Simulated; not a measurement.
# Ge, a composed functional: a self-consistent calculation at fixed positions

Program: an electronic-structure code (development build), plane waves with its own PAW datasets. The system is an isolated atom, molecule or cluster in a periodic box.

## Input

Lengths are in Å, energies in eV and positions fractional. Keys for the starting density, mixing and convergence are left out.

```yaml
crystal:
  lattice:
    - [10.540701, 0.0, 0.0]
    - [0.0, 10.540701, 0.0]
    - [0.0, 0.0, 10.540701]
  atoms:
    - { symbol: Ge, position: [0.5, 0.5, 0.5], spin: 2.0 }
kpoints:
  mp_grid: { grid: [1, 1, 1], shift: [0.0, 0.0, 0.0] }
magnetization:
  spin_polarized: true
scf:
  occupations: { method: fermi_dirac, width: 0.0101 }
hamiltonian:
  pseudopotentials: { kind: paw }
  xc: { exchange: r2scan, correlation: pbe }
basis:
  ecutwfc: 500
```

## Result

- Free energy: -4298.3131 eV per cell, -4298.3131 eV per atom (its zero depends on the PAW datasets)
- Energy extrapolated to zero smearing: -4298.3131 eV per cell
- Valence electrons: 14
- k-points at the start of the run: 1 (the crystal's symmetry wasn't imposed)
- Spin: collinear
- Total spin moment of the cell: about -2.0 μB

Electrons near each atom are the smooth valence density's integral over a sphere (radii in Å: Ge 1.40). The spheres may overlap, only waves up to 11 Å⁻¹ are summed, and the values aren't ionic charges. The spin moments are the program's own, from other spheres that don't overlap.

| Atom | Electrons | Spin moment, μB |
|---|---|---|
| Ge 1 | 12.33 | -2.00 |

Long-wave Fourier components of the smooth valence density, as its integral over the cell times exp(-iG·r), in electrons:

| h k l | d, Å | Re | Im |
|---|---|---|---|
| 0 0 1 | 10.541 | -13.4 | 0.00 |
| 0 1 0 | 10.541 | -13.4 | 0.00 |
| 1 0 0 | 10.541 | -13.4 | 0.00 |
| 0 1 1 | 7.453 | 13.0 | 0.00 |
| 0 1 -1 | 7.453 | 12.8 | 0.00 |
| 1 0 1 | 7.453 | 13.0 | 0.00 |
| 1 0 -1 | 7.453 | 12.8 | 0.00 |
| 1 1 0 | 7.453 | 13.0 | 0.00 |
| 1 -1 0 | 7.453 | 12.8 | 0.00 |
| 1 1 1 | 6.086 | -12.7 | 0.00 |
| 1 1 -1 | 6.086 | -12.4 | 0.00 |
| 1 -1 1 | 6.086 | -12.4 | 0.00 |
| 1 -1 -1 | 6.086 | -12.4 | 0.00 |
| 0 0 2 | 5.270 | 12.0 | 0.00 |

This state isn't known to be the ground state.
